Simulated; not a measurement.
# Mn2P2Rb2, HSE06: a self-consistent calculation at fixed positions

Program: an electronic-structure code (development build), plane waves with its own PAW datasets. The cell is strained, with displaced atoms. It was generated, and needn't be a real material.

## Input

Lengths are in Å, energies in eV and positions fractional. Keys for the starting density, mixing and convergence are left out.

```yaml
crystal:
  lattice:
    - [4.244214, 0.05601, 0.050104]
    - [0.05601, 4.140961, 0.046715]
    - [0.093431, 0.087112, 7.962301]
  atoms:
    - { symbol: Mn, position: [0.996727, 0.021713, 0.979436], spin: 4.5 }
    - { symbol: Mn, position: [0.474457, 0.501606, 0.996052], spin: -4.5 }
    - { symbol: P, position: [0.993471, 0.539135, 0.182773] }
    - { symbol: P, position: [0.521648, 0.019643, 0.835249] }
    - { symbol: Rb, position: [0.040869, 0.524498, 0.674661] }
    - { symbol: Rb, position: [0.544552, 0.002926, 0.33504] }
kpoints:
  mp_grid: { grid: [4, 4, 3], shift: [0, 0, 0] }
magnetization:
  spin_polarized: true
scf:
  occupations: { method: fermi_dirac }
hamiltonian:
  pseudopotentials: { kind: paw }
  xc: hse06
basis:
  ecutwfc: 420
```

## Result

- Free energy: -15850.8475 eV per cell, -2641.8079 eV per atom (its zero depends on the PAW datasets)
- Energy extrapolated to zero smearing: -15850.8475 eV per cell
- Valence electrons: 58
- k-points at the start of the run: 26
- Spin: collinear
- Total spin moment of the cell: about 0.0 μB

Electrons near each atom are the smooth valence density's integral over a sphere (radii in Å: Mn 1.40, P 1.39, Rb 1.40). The spheres may overlap, only waves up to 11 Å⁻¹ are summed, and the values aren't ionic charges. The spin moments are the program's own, from other spheres that don't overlap.

| Atom | Electrons | Spin moment, μB |
|---|---|---|
| Mn 1 | 14.26 | 4.01 |
| Mn 2 | 14.24 | -4.06 |
| P 3 | 4.60 | 0.01 |
| P 4 | 4.83 | 0.00 |
| Rb 5 | 7.54 | 0.01 |
| Rb 6 | 7.54 | 0.00 |

Long-wave Fourier components of the smooth valence density, as the integral over the cell of the density times exp(-iG·r), in electrons:

| h k l | d, Å | Re | Im |
|---|---|---|---|
| 0 0 1 | 7.959 | 24.6 | 2.11 |
| 1 0 0 | 4.242 | 0.20 | -1.00 |
| 0 1 0 | 4.139 | 0.04 | -0.39 |
| 0 0 2 | 3.980 | 13.8 | 4.39 |
| 1 0 1 | 3.780 | 2.31 | 3.71 |
| 1 0 -1 | 3.708 | -2.15 | -6.70 |
| 0 1 1 | 3.705 | 0.09 | -4.82 |
| 0 1 -1 | 3.640 | -0.50 | 1.50 |
| 1 1 0 | 3.002 | 8.97 | 4.13 |
| 1 0 2 | 2.936 | -2.88 | -8.85 |
| 1 -1 0 | 2.924 | 8.68 | 4.28 |
| 0 1 2 | 2.900 | 1.66 | 9.73 |
| 1 0 -2 | 2.869 | 1.00 | 5.49 |
| 1 1 1 | 2.839 | 21.5 | 1.03 |

This state isn't known to be the ground state.
